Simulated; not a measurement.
# BaC, r2SCAN: a self-consistent calculation at fixed positions

Program: an electronic-structure code (development build), plane waves with its own PAW datasets. The cell is a known structure type with other elements put in, at an estimated volume. It was generated, and needn't be a real material.

## Input

Lengths are in Å, energies in eV and positions fractional. Keys for the starting density, mixing and convergence are left out.

```yaml
crystal:
  lattice:
    - [0.0, 2.607303, 2.607303]
    - [2.607303, 0.0, 2.607303]
    - [2.607303, 2.607303, 0.0]
  atoms:
    - { symbol: Ba, position: [0.0, 0.0, 0.0] }
    - { symbol: C, position: [0.5, 0.5, 0.5] }
kpoints:
  mp_grid: { grid: [6, 6, 6], shift: [0.0, 0.0, 0.0] }
magnetization:
  spin_polarized: false
scf:
  occupations: { method: fermi_dirac }
  lower_state_search: "off"
hamiltonian:
  pseudopotentials: { kind: paw }
  xc: r2scan
basis:
  ecutwfc: 500
```

## Result

- Free energy: -6212.4410 eV per cell, -3106.2205 eV per atom (its zero depends on the PAW datasets)
- Energy extrapolated to zero smearing: -6212.4131 eV per cell
- Valence electrons: 14
- k-points at the start of the run: 16
- Spin: not polarised

Electrons near each atom are the smooth valence density's integral over a sphere (radii in Å: Ba 1.40, C 1.06). The spheres may overlap, only waves up to 11 Å⁻¹ are summed, and the values aren't ionic charges.

| Atom | Electrons |
|---|---|
| Ba 1 | 7.65 |
| C 2 | 3.58 |

Long-wave Fourier components of the smooth valence density, as its integral over the cell times exp(-iG·r), in electrons:

| h k l | d, Å | Re | Im |
|---|---|---|---|
| 0 0 1 | 3.011 | 1.02 | 0.00 |
| 0 1 0 | 3.011 | 1.02 | 0.00 |
| 1 0 0 | 3.011 | 1.02 | 0.00 |
| 1 1 1 | 3.011 | 1.02 | 0.00 |
| 0 1 1 | 2.607 | 4.59 | 0.00 |
| 1 0 1 | 2.607 | 4.59 | 0.00 |
| 1 1 0 | 2.607 | 4.59 | 0.00 |
| 0 1 -1 | 1.844 | 1.37 | 0.00 |
| 1 0 -1 | 1.844 | 1.37 | 0.00 |
| 1 1 2 | 1.844 | 1.37 | 0.00 |
| 1 2 1 | 1.844 | 1.37 | 0.00 |
| 1 -1 0 | 1.844 | 1.37 | 0.00 |
| 2 1 1 | 1.844 | 1.37 | 0.00 |
| 0 1 2 | 1.572 | -0.58 | 0.00 |

This state isn't known to be the ground state.
